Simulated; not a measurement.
# CoAl8N9, PBE +U: a self-consistent calculation at fixed positions

Program: an electronic-structure code (development build), plane waves with its own PAW datasets. The cell is a slab in vacuum. It was generated, and needn't be a real material.

## Input

Lengths are in Å, energies in eV and positions fractional. Keys for the starting density, mixing and convergence are left out.

```yaml
crystal:
  lattice:
    - [9.42636277, 0.0, 0.0]
    - [-4.71318139, 8.16346962, 0.0]
    - [0.0, 0.0, 12.0]
  atoms:
    - { symbol: Co, position: [0.0, 0.0, 0.5], spin: 5.0 }
    - { symbol: Al, position: [0.0, 0.333333333, 0.5] }
    - { symbol: Al, position: [0.0, 0.666666667, 0.5] }
    - { symbol: Al, position: [0.333333333, 0.0, 0.5] }
    - { symbol: Al, position: [0.333333333, 0.333333333, 0.5] }
    - { symbol: Al, position: [0.333333333, 0.666666667, 0.5] }
    - { symbol: Al, position: [0.666666667, 0.0, 0.5] }
    - { symbol: Al, position: [0.666666667, 0.333333333, 0.5] }
    - { symbol: Al, position: [0.666666667, 0.666666667, 0.5] }
    - { symbol: "N", position: [0.112337027, 0.224674054, 0.5] }
    - { symbol: "N", position: [0.111111111, 0.555555556, 0.5] }
    - { symbol: "N", position: [0.112337027, 0.887662973, 0.5] }
    - { symbol: "N", position: [0.444444444, 0.222222222, 0.5] }
    - { symbol: "N", position: [0.444444444, 0.555555556, 0.5] }
    - { symbol: "N", position: [0.444444444, 0.888888889, 0.5] }
    - { symbol: "N", position: [0.777777778, 0.222222222, 0.5] }
    - { symbol: "N", position: [0.777777778, 0.555555556, 0.5] }
    - { symbol: "N", position: [0.775325946, 0.887662973, 0.5] }
kpoints:
  mp_grid: { grid: [3, 3, 1], shift: [0.0, 0.0, 0.0] }
magnetization:
  spin_polarized: true
scf:
  occupations: { method: fermi_dirac, width: 0.0784 }
hamiltonian:
  pseudopotentials: { kind: paw }
  xc: pbe
  hubbard:
    projectors: all-electron-ortho-atomic
    sites: [{ species: Co, l: d, u_eff: 5.41 }]
basis:
  ecutwfc: 420
total_charge: 1
```

## Result

- Free energy: -12887.8205 eV per cell, -715.9900 eV per atom (its zero depends on the PAW datasets)
- Energy extrapolated to zero smearing: -12887.7412 eV per cell
- Valence electrons: 85
- k-points at the start of the run: 3
- Spin: collinear
- Total spin moment of the cell: about 3.1 μB

Electrons near each atom are the smooth valence density's integral over a sphere (radii in Å: Co 1.39, Al 1.40, N 1.02). The spheres may overlap, only waves up to 11 Å⁻¹ are summed, and the values aren't ionic charges. The spin moments are the program's own, from other spheres that don't overlap.

| Atom | Electrons | Spin moment, μB |
|---|---|---|
| Co 1 | 17.10 | 2.65 |
| Al 2 | 3.31 | 0.01 |
| Al 3 | 3.31 | 0.01 |
| Al 4 | 3.31 | 0.01 |
| Al 5 | 3.31 | 0.01 |
| Al 6 | 3.29 | 0.00 |
| Al 7 | 3.31 | 0.01 |
| Al 8 | 3.29 | 0.00 |
| Al 9 | 3.31 | 0.01 |
| N 10 | 5.05 | 0.09 |
| N 11 | 5.07 | -0.04 |
| N 12 | 5.05 | 0.09 |
| N 13 | 5.08 | -0.05 |
| N 14 | 5.07 | -0.04 |
| N 15 | 5.07 | -0.04 |
| N 16 | 5.08 | -0.05 |
| N 17 | 5.08 | -0.05 |
| N 18 | 5.05 | 0.09 |

Eigenvalues of the Hubbard occupation matrices (spin up; spin down):

- Co 1 3d: 0.98 0.99 0.99 0.99 0.99; 0.18 0.18 0.37 0.37 0.97

Long-wave Fourier components of the smooth valence density, as its integral over the cell times exp(-iG·r), in electrons:

| h k l | d, Å | Re | Im |
|---|---|---|---|
| 0 0 1 | 12.000 | -81.6 | 0.00 |
| 0 1 0 | 8.164 | 13.6 | 0.03 |
| 1 0 0 | 8.164 | 13.6 | -0.03 |
| 1 -1 0 | 8.164 | 13.6 | 0.03 |
| 0 1 1 | 6.750 | -13.5 | -0.03 |
| 0 1 -1 | 6.750 | -13.5 | -0.03 |
| 1 -1 1 | 6.750 | -13.5 | -0.03 |
| 1 -1 -1 | 6.750 | -13.5 | -0.03 |
| 1 0 1 | 6.750 | -13.5 | 0.03 |
| 1 0 -1 | 6.750 | -13.5 | 0.03 |
| 0 0 2 | 6.000 | 72.7 | 0.00 |
| 0 1 2 | 4.835 | 13.0 | 0.03 |
| 0 1 -2 | 4.835 | 13.0 | 0.03 |
| 1 0 2 | 4.835 | 13.0 | -0.03 |

This state isn't known to be the ground state.
